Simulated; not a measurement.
# Br11Au4Rb4, PBE: a self-consistent calculation at fixed positions

Program: an electronic-structure code (development build), plane waves with its own PAW datasets. The cell is a crystal's, with a point defect. It was generated, and needn't be a real material.

## Input

Lengths are in Å, energies in eV and positions fractional. Keys for the starting density, mixing and convergence are left out.

```yaml
crystal:
  lattice:
    - [-5.137793, 3.420746, 5.298633]
    - [3.046608, -3.347063, 5.256128]
    - [8.553195, 7.201624, 0.127865]
  atoms:
    - { symbol: Br, position: [0.340587, 0.261846, 0.964368] }
    - { symbol: Br, position: [0.168591, 0.236143, 0.535961] }
    - { symbol: Br, position: [0.65908, 0.734638, 0.031646] }
    - { symbol: Au, position: [0.000117, 0.002852, 0.000231] }
    - { symbol: Au, position: [0.505419, 0.504608, 0.502934] }
    - { symbol: Rb, position: [0.019476, 0.524387, 0.760716] }
    - { symbol: Rb, position: [0.513912, 0.01842, 0.260585] }
    - { symbol: Rb, position: [0.495867, 0.97301, 0.743862] }
    - { symbol: Rb, position: [0.99436, 0.486316, 0.253522] }
    - { symbol: Au, position: [0.999654, 0.005203, 0.4961] }
    - { symbol: Au, position: [0.507491, 0.501844, 0.996782] }
    - { symbol: Br, position: [0.073174, 0.026832, 0.222539] }
    - { symbol: Br, position: [0.551152, 0.531474, 0.718025] }
    - { symbol: Br, position: [0.184516, 0.727323, 0.011] }
    - { symbol: Br, position: [0.669861, 0.23889, 0.515715] }
    - { symbol: Br, position: [0.449887, 0.464534, 0.273986] }
    - { symbol: Br, position: [0.932164, 0.97463, 0.782657] }
    - { symbol: Br, position: [0.321691, 0.762778, 0.484392] }
    - { symbol: Br, position: [0.825539, 0.272202, 0.986429] }
kpoints:
  mp_grid: { grid: [3, 3, 2], shift: [0.5, 0.5, 0.0] }
magnetization:
  spin_polarized: false
scf:
  occupations: { method: fermi_dirac, width: 0.0207 }
  lower_state_search: "off"
hamiltonian:
  pseudopotentials: { kind: paw }
  xc: pbe
basis:
  ecutwfc: 420
```

## Result

- Free energy: -96291.2923 eV per cell, -5067.9628 eV per atom (its zero depends on the PAW datasets)
- Energy extrapolated to zero smearing: -96291.2845 eV per cell
- Valence electrons: 189
- k-points at the start of the run: 10
- Spin: not polarised

Electrons near each atom are the smooth valence density's integral over a sphere (radii in Å: Br 1.40, Au 1.40, Rb 1.40). The spheres may overlap, only waves up to 11 Å⁻¹ are summed, and the values aren't ionic charges.

| Atom | Electrons |
|---|---|
| Br 1 | 6.48 |
| Br 2 | 6.50 |
| Br 3 | 6.76 |
| Au 4 | 18.11 |
| Au 5 | 18.24 |
| Rb 6 | 7.45 |
| Rb 7 | 7.45 |
| Rb 8 | 7.46 |
| Rb 9 | 7.44 |
| Au 10 | 17.99 |
| Au 11 | 18.53 |
| Br 12 | 6.13 |
| Br 13 | 6.19 |
| Br 14 | 6.18 |
| Br 15 | 6.32 |
| Br 16 | 6.10 |
| Br 17 | 6.16 |
| Br 18 | 6.27 |
| Br 19 | 6.24 |

Long-wave Fourier components of the smooth valence density, as its integral over the cell times exp(-iG·r), in electrons:

| h k l | d, Å | Re | Im |
|---|---|---|---|
| 0 0 1 | 10.937 | 6.29 | 1.90 |
| 1 0 0 | 7.961 | -4.70 | -4.72 |
| 1 0 -1 | 7.176 | 12.0 | 5.64 |
| 0 1 0 | 6.931 | -1.18 | -5.54 |
| 0 1 1 | 5.956 | -3.30 | 4.73 |
| 1 0 1 | 5.887 | 0.92 | 4.38 |
| 0 1 -1 | 5.758 | 1.14 | 6.44 |
| 0 0 2 | 5.469 | 53.5 | 0.23 |
| 1 1 0 | 5.282 | 60.7 | -5.00 |
| 1 -1 0 | 5.175 | 52.0 | 2.91 |
| 1 0 -2 | 5.014 | -4.01 | -3.70 |
| 1 -1 -1 | 5.000 | 5.99 | -3.57 |
| 1 1 -1 | 4.971 | -2.36 | 3.45 |
| 1 1 1 | 4.567 | -4.85 | 2.15 |

This state isn't known to be the ground state.
